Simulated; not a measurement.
# Nb2Ge2Br2, r2SCAN: a self-consistent calculation at fixed positions

Program: an electronic-structure code (development build), plane waves with its own PAW datasets. The cell is a known structure type with other elements put in, then strained and with its atoms displaced. It was generated, and needn't be a real material.

## Input

Lengths are in Å, energies in eV and positions fractional. Keys for the starting density, mixing and convergence are left out.

```yaml
crystal:
  lattice:
    - [4.173189, 0.056286, -0.026961]
    - [0.056286, 4.306052, -0.007347]
    - [-0.050706, -0.013817, 8.117254]
  atoms:
    - { symbol: Nb, position: [0.753576, 0.240859, 0.996659] }
    - { symbol: Nb, position: [0.242369, 0.751777, 0.998427] }
    - { symbol: Ge, position: [0.251729, 0.243751, 0.257834] }
    - { symbol: Ge, position: [0.760442, 0.75114, 0.750488] }
    - { symbol: Br, position: [0.243923, 0.259568, 0.660634] }
    - { symbol: Br, position: [0.756159, 0.747352, 0.347571] }
kpoints:
  mp_grid: { grid: [4, 4, 3], shift: [0.5, 0.0, 0.0] }
magnetization:
  spin_polarized: false
scf:
  occupations: { method: fermi_dirac }
  lower_state_search: "off"
hamiltonian:
  pseudopotentials: { kind: paw }
  xc: r2scan
total_charge: -1
basis:
  ecutwfc: 500
```

## Result

- Free energy: -23306.3254 eV per cell, -3884.3876 eV per atom (its zero depends on the PAW datasets)
- Energy extrapolated to zero smearing: -23306.2003 eV per cell
- Valence electrons: 69
- k-points at the start of the run: 24
- Spin: not polarised

Electrons near each atom are the smooth valence density's integral over a sphere (radii in Å: Nb 1.40, Ge 1.40, Br 1.40). The spheres may overlap, only waves up to 11 Å⁻¹ are summed, and the values aren't ionic charges.

| Atom | Electrons |
|---|---|
| Nb 1 | 11.23 |
| Nb 2 | 11.23 |
| Ge 3 | 12.75 |
| Ge 4 | 12.82 |
| Br 5 | 6.10 |
| Br 6 | 6.09 |

Long-wave Fourier components of the smooth valence density, as its integral over the cell times exp(-iG·r), in electrons:

| h k l | d, Å | Re | Im |
|---|---|---|---|
| 0 0 1 | 8.117 | 15.9 | 0.56 |
| 0 1 0 | 4.305 | 0.84 | 0.05 |
| 1 0 0 | 4.172 | 1.61 | 0.00 |
| 0 0 2 | 4.058 | -7.71 | 1.89 |
| 0 1 -1 | 3.808 | 15.8 | 0.89 |
| 0 1 1 | 3.798 | -14.2 | -0.07 |
| 1 0 -1 | 3.730 | 15.5 | -0.43 |
| 1 0 1 | 3.692 | -14.6 | 1.24 |
| 1 1 0 | 3.036 | -11.7 | 1.05 |
| 0 1 -2 | 2.958 | 4.39 | 0.06 |
| 1 -1 0 | 2.957 | 11.6 | -0.79 |
| 0 1 2 | 2.948 | -4.12 | 0.38 |
| 1 0 -2 | 2.928 | 4.32 | 0.19 |
| 1 0 2 | 2.891 | -4.43 | 0.26 |

This state isn't known to be the ground state.
